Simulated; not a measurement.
# LuSe, PBE0: a self-consistent calculation at fixed positions

Program: an electronic-structure code (development build), plane waves with its own PAW datasets. The cell is a known structure type with other elements put in, then strained and with its atoms displaced. It was generated, and needn't be a real material.

## Input

Lengths are in Å, energies in eV and positions fractional. Keys for the starting density, mixing and convergence are left out.

```yaml
crystal:
  lattice:
    - [3.67208, -0.008357, -0.044944]
    - [-0.008357, 3.615123, 0.034943]
    - [-0.044944, 0.034943, 3.419986]
  atoms:
    - { symbol: Lu, position: [0.499267, 0.520361, 0.548118] }
    - { symbol: Se, position: [0.009479, 0.02163, 0.01496] }
kpoints:
  mp_grid: { grid: [3, 3, 3], shift: [0, 0, 0] }
magnetization:
  spin_polarized: false
scf:
  occupations: { method: fermi_dirac, width: 0.0135 }
hamiltonian:
  pseudopotentials: { kind: paw }
  xc: pbe0
basis:
  ecutwfc: 420
```

## Result

The hybrid ran on the mesh above. Its free energy and density were then corrected to a 5×5×5 mesh, by adding the change that a PBE run showed between the two meshes.

- Free energy: -20203.1184 eV per cell, -10101.5592 eV per atom (its zero depends on the PAW datasets)
- Valence electrons: 41
- k-points at the start of the run: 14
- Spin: not polarised

Electrons near each atom are the smooth valence density's integral over a sphere (radii in Å: Lu 1.40, Se 1.40). The spheres may overlap, only waves up to 11 Å⁻¹ are summed, and the values aren't ionic charges.

| Atom | Electrons |
|---|---|
| Lu 1 | 22.81 |
| Se 2 | 15.13 |

Long-wave Fourier components of the smooth valence density, as its integral over the cell times exp(-iG·r), in electrons:

| h k l | d, Å | Re | Im |
|---|---|---|---|
| 1 0 0 | 3.671 | -6.80 | -0.83 |
| 0 1 0 | 3.615 | -6.67 | 0.76 |
| 0 0 1 | 3.419 | -5.74 | 4.38 |
| 1 -1 0 | 2.581 | 25.2 | 2.81 |
| 1 1 0 | 2.570 | 25.0 | -3.81 |
| 1 0 -1 | 2.534 | 24.3 | 4.98 |
| 0 1 1 | 2.509 | 23.1 | -8.52 |
| 1 0 1 | 2.471 | 23.7 | -5.87 |
| 0 1 -1 | 2.459 | 24.2 | 2.21 |
| 1 -1 -1 | 2.092 | -3.96 | -4.15 |
| 1 1 -1 | 2.058 | -4.82 | -3.09 |
| 1 1 1 | 2.051 | -4.16 | 3.05 |
| 1 -1 1 | 2.029 | -4.74 | 2.01 |
| 2 0 0 | 1.836 | 18.5 | -0.73 |

This state isn't known to be the ground state.
